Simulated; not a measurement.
# MoO6RhSr2, r2SCAN +U: a self-consistent calculation at fixed positions

Program: an electronic-structure code (development build), plane waves with its own PAW datasets. The cell is a known structure type with other elements put in, at an estimated volume. It was generated, and needn't be a real material.

## Input

Lengths are in Å, energies in eV and positions fractional. Keys for the starting density, mixing and convergence are left out.

```yaml
crystal:
  lattice:
    - [0.0, 3.952214, 3.952214]
    - [3.952214, 0.0, 3.952214]
    - [3.952214, 3.952214, 0.0]
  atoms:
    - { symbol: Mo, position: [0.0, 0.0, 0.0] }
    - { symbol: O, position: [0.75, 0.25, 0.25] }
    - { symbol: O, position: [0.25, 0.75, 0.25] }
    - { symbol: O, position: [0.25, 0.75, 0.75] }
    - { symbol: O, position: [0.75, 0.25, 0.75] }
    - { symbol: O, position: [0.25, 0.25, 0.75] }
    - { symbol: O, position: [0.75, 0.75, 0.25] }
    - { symbol: Rh, position: [0.5, 0.5, 0.5] }
    - { symbol: Sr, position: [0.25, 0.25, 0.25] }
    - { symbol: Sr, position: [0.75, 0.75, 0.75] }
kpoints:
  mp_grid: { grid: [4, 4, 4], shift: [0.0, 0.0, 0.0] }
magnetization:
  spin_polarized: true
scf:
  occupations: { method: gaussian, width: 0.0146 }
hamiltonian:
  pseudopotentials: { kind: paw }
  xc: r2scan
  hubbard:
    projectors: atomic
    sites:
      - { species: Mo, l: d, u_eff: 2.98 }
      - { species: Rh, l: d, u_eff: 2.66 }
    double_counting: amf
basis:
  ecutwfc: 500
```

## Result

- Free energy: -21912.8229 eV per cell, -2191.2823 eV per atom (its zero depends on the PAW datasets)
- Energy extrapolated to zero smearing: -21912.8229 eV per cell
- Valence electrons: 87
- k-points at the start of the run: 36 (the crystal's symmetry wasn't imposed)
- Spin: collinear
- Total spin moment of the cell: about 1.0 μB

Electrons near each atom are the smooth valence density's integral over a sphere (radii in Å: Mo 1.40, O 0.95, Rh 1.40, Sr 1.40). The spheres may overlap, only waves up to 11 Å⁻¹ are summed, and the values aren't ionic charges. The spin moments are the program's own, from other spheres that don't overlap.

| Atom | Electrons | Spin moment, μB |
|---|---|---|
| Mo 1 | 13.30 | 0.48 |
| O 2 | 5.78 | 0.06 |
| O 3 | 5.78 | 0.02 |
| O 4 | 5.78 | 0.06 |
| O 5 | 5.78 | 0.02 |
| O 6 | 5.78 | 0.02 |
| O 7 | 5.78 | 0.02 |
| Rh 8 | 16.96 | 0.01 |
| Sr 9 | 8.01 | 0.00 |
| Sr 10 | 8.01 | 0.00 |

Long-wave Fourier components of the smooth valence density, as its integral over the cell times exp(-iG·r), in electrons:

| h k l | d, Å | Re | Im |
|---|---|---|---|
| 0 1 0 | 4.564 | -3.21 | 0.00 |
| 1 0 0 | 4.564 | -3.19 | 0.00 |
| 0 0 1 | 4.564 | -3.21 | 0.00 |
| 1 1 1 | 4.564 | -3.19 | 0.00 |
| 1 1 0 | 3.952 | 20.2 | 0.00 |
| 0 1 1 | 3.952 | 20.1 | 0.00 |
| 1 0 1 | 3.952 | 20.2 | 0.00 |
| 1 -1 0 | 2.795 | 16.7 | 0.00 |
| 0 1 -1 | 2.795 | 16.6 | 0.00 |
| 1 0 -1 | 2.795 | 16.7 | 0.00 |
| 1 2 1 | 2.795 | 16.7 | 0.00 |
| 2 1 1 | 2.795 | 16.8 | 0.00 |
| 1 1 2 | 2.795 | 16.7 | 0.00 |
| 0 2 1 | 2.383 | -2.78 | 0.00 |

This state isn't known to be the ground state.
